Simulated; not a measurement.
# Sr2MoRhO6, a composed functional: a self-consistent calculation at fixed positions

Program: an electronic-structure code (development build), plane waves with its own PAW datasets. The cell is a slab in vacuum. It was generated, and needn't be a real material.

## Input

Lengths are in Å, energies in eV and positions fractional. Keys for the starting density, mixing and convergence are left out.

```yaml
crystal:
  lattice:
    - [5.541718, 0.0, 0.0]
    - [2.504867, -9.865624, 0.0]
    - [0.0, 0.0, 19.03220899]
  atoms:
    - { symbol: Sr, position: [0.225, 0.561887, 0.48026744] }
    - { symbol: Sr, position: [0.540039, 0.834745, 0.55338868] }
    - { symbol: Mo, position: [0.957145, 0.950137, 0.44661132] }
    - { symbol: Rh, position: [0.331471, 0.209062, 0.50966716] }
    - { symbol: O, position: [0.051629, 0.830694, 0.55197651] }
    - { symbol: O, position: [0.642371, 0.58299, 0.48097994] }
    - { symbol: O, position: [0.114764, 0.087737, 0.47457706] }
    - { symbol: O, position: [0.573072, 0.346785, 0.54975756] }
    - { symbol: O, position: [0.001104, 0.393284, 0.53456293] }
    - { symbol: O, position: [0.688716, 0.048025, 0.48291991] }
kpoints:
  mp_grid: { grid: [4, 2, 1], shift: [0.0, 0.0, 0.0] }
magnetization:
  spin_polarized: false
scf:
  occupations: { method: fermi_dirac }
  lower_state_search: "off"
hamiltonian:
  pseudopotentials: { kind: paw }
  xc: { exchange: r2scan, correlation: pbesol }
efield:
  axis: 3
  dipole_correction: true
basis:
  ecutwfc: 500
```

## Result

- Free energy: -21928.1228 eV per cell, -2192.8123 eV per atom (its zero depends on the PAW datasets)
- Energy extrapolated to zero smearing: -21927.9387 eV per cell
- Valence electrons: 87
- k-points at the start of the run: 6
- Spin: not polarised

Electrons near each atom are the smooth valence density's integral over a sphere (radii in Å: Sr 1.40, Mo 1.40, Rh 1.40, O 0.95). The spheres may overlap, only waves up to 11 Å⁻¹ are summed, and the values aren't ionic charges.

| Atom | Electrons |
|---|---|
| Sr 1 | 7.99 |
| Sr 2 | 7.90 |
| Mo 3 | 13.11 |
| Rh 4 | 15.77 |
| O 5 | 5.50 |
| O 6 | 5.44 |
| O 7 | 5.63 |
| O 8 | 5.28 |
| O 9 | 5.31 |
| O 10 | 5.75 |

Long-wave Fourier components of the smooth valence density, as its integral over the cell times exp(-iG·r), in electrons:

| h k l | d, Å | Re | Im |
|---|---|---|---|
| 0 0 1 | 19.032 | -83.6 | 1.31 |
| 0 1 0 | 9.866 | 12.7 | -6.08 |
| 0 0 2 | 9.516 | 73.9 | -2.44 |
| 0 1 1 | 8.759 | -11.1 | 3.34 |
| 0 1 -1 | 8.759 | -12.4 | 9.89 |
| 0 1 2 | 6.849 | 7.93 | -2.08 |
| 0 1 -2 | 6.849 | 10.4 | -14.0 |
| 0 0 3 | 6.344 | -60.1 | 3.17 |
| 1 0 0 | 5.371 | 2.43 | -8.17 |
| 0 1 3 | 5.336 | -3.74 | 2.17 |
| 0 1 -3 | 5.336 | -7.54 | 17.5 |
| 1 1 0 | 5.296 | -1.19 | 9.14 |
| 1 0 1 | 5.169 | -1.27 | 3.59 |
| 1 0 -1 | 5.169 | -2.70 | 13.0 |

This state isn't known to be the ground state.
